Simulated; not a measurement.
# Al2C2Mg, BLYP: a self-consistent calculation at fixed positions

Program: an electronic-structure code (development build), plane waves with its own PAW datasets. The cell is disordered. It was generated, and needn't be a real material.

## Input

Lengths are in Å, energies in eV and positions fractional. Keys for the starting density, mixing and convergence are left out.

```yaml
crystal:
  lattice:
    - [4.764838, 0.263329, 0.273839]
    - [-0.16978, 3.241607, -0.10255]
    - [0.61327, 0.089804, 3.95783]
  atoms:
    - { symbol: Al, position: [0.06189, 0.104342, 0.425986] }
    - { symbol: Al, position: [0.766649, 0.634605, 0.158186] }
    - { symbol: C, position: [0.14585, 0.61083, 0.749876] }
    - { symbol: C, position: [0.323574, 0.563742, 0.121821] }
    - { symbol: Mg, position: [0.52258, 0.061462, 0.715325] }
kpoints:
  mp_grid: { grid: [4, 6, 5], shift: [0.5, 0.0, 0.5] }
magnetization:
  spin_polarized: false
scf:
  occupations: { method: methfessel_paxton, width: 0.0561 }
  lower_state_search: "off"
hamiltonian:
  pseudopotentials: { kind: paw }
  xc: blyp
basis:
  ecutwfc: 420
```

## Result

- Free energy: -3507.2288 eV per cell, -701.4458 eV per atom (its zero depends on the PAW datasets)
- Energy extrapolated to zero smearing: -3507.2289 eV per cell
- Valence electrons: 24
- k-points at the start of the run: 60
- Spin: not polarised

Electrons near each atom are the smooth valence density's integral over a sphere (radii in Å: Al 1.40, C 1.06, Mg 1.40). The spheres may overlap, only waves up to 11 Å⁻¹ are summed, and the values aren't ionic charges.

| Atom | Electrons |
|---|---|
| Al 1 | 2.56 |
| Al 2 | 2.42 |
| C 3 | 3.70 |
| C 4 | 3.69 |
| Mg 5 | 9.28 |

Long-wave Fourier components of the smooth valence density, as its integral over the cell times exp(-iG·r), in electrons:

| h k l | d, Å | Re | Im |
|---|---|---|---|
| 1 0 0 | 4.673 | -6.14 | -3.35 |
| 0 0 1 | 3.916 | -0.04 | 7.13 |
| 1 0 1 | 3.371 | 0.06 | -6.40 |
| 0 1 0 | 3.247 | 2.57 | 0.00 |
| 1 0 -1 | 2.732 | 0.69 | 3.37 |
| 1 1 0 | 2.672 | -4.26 | 6.38 |
| 1 -1 0 | 2.661 | -7.89 | 0.77 |
| 0 1 -1 | 2.521 | -4.47 | -4.51 |
| 0 1 1 | 2.478 | -0.94 | 6.78 |
| 1 -1 1 | 2.352 | 3.78 | -6.37 |
| 2 0 0 | 2.336 | 4.53 | -1.96 |
| 1 1 1 | 2.325 | -1.96 | -6.07 |
| 2 0 1 | 2.223 | 2.38 | 7.38 |
| 1 1 -1 | 2.106 | 5.35 | 5.59 |

This state isn't known to be the ground state.
